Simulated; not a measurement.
# Si18C17B, r2SCAN: a self-consistent calculation at fixed positions

Program: an electronic-structure code (development build), plane waves with its own PAW datasets. The cell is a crystal's, with a point defect. It was generated, and needn't be a real material.

## Input

Lengths are in Å, energies in eV and positions fractional. Keys for the starting density, mixing and convergence are left out.

```yaml
crystal:
  lattice:
    - [9.26689926, 0.0, 0.0]
    - [-4.63344963, 8.02537017, 0.0]
    - [0.0, 0.0, 4.98868077]
  atoms:
    - { symbol: Si, position: [0.111111111, 0.888888889, 0.0] }
    - { symbol: Si, position: [0.111111111, 0.222222222, 0.0] }
    - { symbol: Si, position: [0.111111111, 0.555555556, 0.0] }
    - { symbol: Si, position: [0.444444444, 0.888888889, 0.0] }
    - { symbol: Si, position: [0.444444444, 0.222222222, 0.0] }
    - { symbol: Si, position: [0.444444444, 0.555555556, 0.0] }
    - { symbol: Si, position: [0.777777778, 0.888888889, 0.0] }
    - { symbol: Si, position: [0.777777778, 0.222222222, 0.0] }
    - { symbol: Si, position: [0.777777778, 0.555555556, 0.0] }
    - { symbol: Si, position: [0.222222222, 0.777777778, 0.5] }
    - { symbol: Si, position: [0.222222222, 0.111111111, 0.5] }
    - { symbol: Si, position: [0.222222222, 0.444444444, 0.5] }
    - { symbol: Si, position: [0.555555556, 0.777777778, 0.5] }
    - { symbol: Si, position: [0.555555556, 0.111111111, 0.5] }
    - { symbol: Si, position: [0.555555556, 0.444444444, 0.5] }
    - { symbol: Si, position: [0.888888889, 0.777777778, 0.5] }
    - { symbol: Si, position: [0.888888889, 0.111111111, 0.5] }
    - { symbol: Si, position: [0.888888889, 0.444444444, 0.5] }
    - { symbol: C, position: [0.111111111, 0.888888889, 0.379] }
    - { symbol: C, position: [0.111111111, 0.222222222, 0.379] }
    - { symbol: C, position: [0.111111111, 0.555555556, 0.379] }
    - { symbol: C, position: [0.444444444, 0.888888889, 0.379] }
    - { symbol: C, position: [0.444444444, 0.222222222, 0.379] }
    - { symbol: C, position: [0.444444444, 0.555555556, 0.379] }
    - { symbol: C, position: [0.777777778, 0.888888889, 0.379] }
    - { symbol: C, position: [0.777777778, 0.222222222, 0.379] }
    - { symbol: C, position: [0.777777778, 0.555555556, 0.379] }
    - { symbol: C, position: [0.222222222, 0.777777778, 0.879] }
    - { symbol: C, position: [0.222222222, 0.111111111, 0.879] }
    - { symbol: C, position: [0.222222222, 0.444444444, 0.879] }
    - { symbol: C, position: [0.555555556, 0.777777778, 0.879] }
    - { symbol: C, position: [0.555555556, 0.111111111, 0.879] }
    - { symbol: C, position: [0.555555556, 0.444444444, 0.879] }
    - { symbol: C, position: [0.888888889, 0.777777778, 0.879] }
    - { symbol: C, position: [0.888888889, 0.111111111, 0.879] }
    - { symbol: B, position: [0.888888889, 0.444444444, 0.879], spin: 1.0 }
kpoints:
  mp_grid: { grid: [3, 3, 4], shift: [0.0, 0.0, 0.5] }
magnetization:
  spin_polarized: true
scf:
  occupations: { method: fermi_dirac, width: 0.0399 }
hamiltonian:
  pseudopotentials: { kind: paw }
  xc: r2scan
basis:
  ecutwfc: 500
```

## Result

- Free energy: -15945.9525 eV per cell, -442.9431 eV per atom (its zero depends on the PAW datasets)
- Energy extrapolated to zero smearing: -15945.9359 eV per cell
- Valence electrons: 143
- k-points at the start of the run: 8
- Spin: collinear, with every site's spin moment under 0.01 μB

Electrons near each atom are the smooth valence density's integral over a sphere (radii in Å: Si 1.40, C 1.06, B 1.15). The spheres may overlap, only waves up to 11 Å⁻¹ are summed, and the values aren't ionic charges.

| Atom | Electrons |
|---|---|
| Si 1 | 4.53 |
| Si 2 | 4.53 |
| Si 3 | 4.52 |
| Si 4 | 4.53 |
| Si 5 | 4.53 |
| Si 6 | 4.53 |
| Si 7 | 4.53 |
| Si 8 | 4.52 |
| Si 9 | 4.52 |
| Si 10 | 4.53 |
| Si 11 | 4.53 |
| Si 12 | 4.53 |
| Si 13 | 4.53 |
| Si 14 | 4.53 |
| Si 15 | 4.53 |
| Si 16 | 4.53 |
| Si 17 | 4.53 |
| Si 18 | 4.52 |
| C 19 | 4.30 |
| C 20 | 4.30 |
| C 21 | 4.29 |
| C 22 | 4.30 |
| C 23 | 4.30 |
| C 24 | 4.30 |
| C 25 | 4.30 |
| C 26 | 4.29 |
| C 27 | 4.29 |
| C 28 | 4.29 |
| C 29 | 4.30 |
| C 30 | 4.29 |
| C 31 | 4.30 |
| C 32 | 4.29 |
| C 33 | 4.29 |
| C 34 | 4.29 |
| C 35 | 4.29 |
| B 36 | 3.71 |

Long-wave Fourier components of the smooth valence density, as its integral over the cell times exp(-iG·r), in electrons:

| h k l | d, Å | Re | Im |
|---|---|---|---|
| 1 0 0 | 8.025 | -0.69 | -0.58 |
| 1 -1 0 | 8.025 | 0.85 | 0.31 |
| 0 1 0 | 8.025 | 0.85 | 0.31 |
| 0 0 1 | 4.989 | -0.62 | -0.61 |
| 2 -1 0 | 4.633 | 0.44 | 0.76 |
| 1 1 0 | 4.633 | 0.44 | 0.76 |
| 1 -2 0 | 4.633 | -0.88 | 0.00 |
| 0 1 1 | 4.237 | 0.39 | 0.79 |
| 0 1 -1 | 4.237 | 0.80 | -0.35 |
| 1 0 1 | 4.237 | -0.10 | -0.87 |
| 1 0 -1 | 4.237 | -0.88 | 0.06 |
| 1 -1 1 | 4.237 | 0.39 | 0.79 |
| 1 -1 -1 | 4.237 | 0.80 | -0.35 |
| 2 0 0 | 4.013 | -0.18 | -0.86 |

This state isn't known to be the ground state.
